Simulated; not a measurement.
# Sn2Y2Cu2, r2SCAN with spin-orbit coupling: a self-consistent calculation at fixed positions

Program: an electronic-structure code (development build), plane waves with its own PAW datasets. The cell is a known structure type with other elements put in, at an estimated volume. It was generated, and needn't be a real material.

## Input

Lengths are in Å, energies in eV and positions fractional. Keys for the starting density, mixing and convergence are left out.

```yaml
crystal:
  lattice:
    - [2.276963, 3.943815, 0.0]
    - [-2.276963, 3.943815, 0.0]
    - [0.0, 0.0, 7.242859]
  atoms:
    - { symbol: Sn, position: [0.6667, 0.6666, 0.47249] }
    - { symbol: Sn, position: [0.3334, 0.3333, 0.97249] }
    - { symbol: "Y", position: [0.0, 0.0, 0.2498] }
    - { symbol: "Y", position: [0.0, 0.0, 0.7498] }
    - { symbol: Cu, position: [0.6667, 0.6666, 0.07] }
    - { symbol: Cu, position: [0.3334, 0.3333, 0.57] }
kpoints:
  mp_grid: { grid: [5, 5, 3], shift: [0.0, 0.0, 0.5] }
magnetization:
  noncollinear: true
  spin_orbit: true
scf:
  occupations: { method: fermi_dirac }
hamiltonian:
  pseudopotentials: { kind: paw_fr }
  xc: r2scan
basis:
  ecutwfc: 500
```

## Result

- Free energy: -33030.1479 eV per cell, -5505.0246 eV per atom (its zero depends on the PAW datasets)
- Energy extrapolated to zero smearing: -33030.1350 eV per cell
- Valence electrons: 88
- k-points at the start of the run: 24
- Spin: spinor wavefunctions, with every site's spin moment under 0.01 μB

Electrons near each atom are the smooth valence density's integral over a sphere (radii in Å: Sn 1.40, Y 1.40, Cu 1.40). The spheres may overlap, only waves up to 11 Å⁻¹ are summed, and the values aren't ionic charges.

| Atom | Electrons |
|---|---|
| Sn 1 | 12.46 |
| Sn 2 | 12.46 |
| Y 3 | 8.84 |
| Y 4 | 8.84 |
| Cu 5 | 18.53 |
| Cu 6 | 18.53 |

Long-wave Fourier components of the smooth valence density, as its integral over the cell times exp(-iG·r), in electrons:

| h k l | d, Å | Re | Im |
|---|---|---|---|
| 0 1 0 | 3.944 | -12.6 | -0.01 |
| 1 0 0 | 3.944 | -12.6 | 0.01 |
| 1 1 0 | 3.944 | -12.6 | 0.00 |
| 0 0 2 | 3.621 | 25.3 | -17.9 |
| 0 1 1 | 3.464 | 14.2 | 8.60 |
| 0 1 -1 | 3.464 | -14.2 | 8.59 |
| 1 0 1 | 3.464 | 14.2 | 8.59 |
| 1 0 -1 | 3.464 | -14.2 | 8.60 |
| 1 1 1 | 3.464 | -14.2 | -8.59 |
| 1 1 -1 | 3.464 | 14.2 | -8.59 |
| 0 1 2 | 2.667 | -24.6 | 8.07 |
| 0 1 -2 | 2.667 | -24.6 | -8.08 |
| 1 0 2 | 2.667 | -24.6 | 8.08 |
| 1 0 -2 | 2.667 | -24.6 | -8.07 |

This state isn't known to be the ground state.
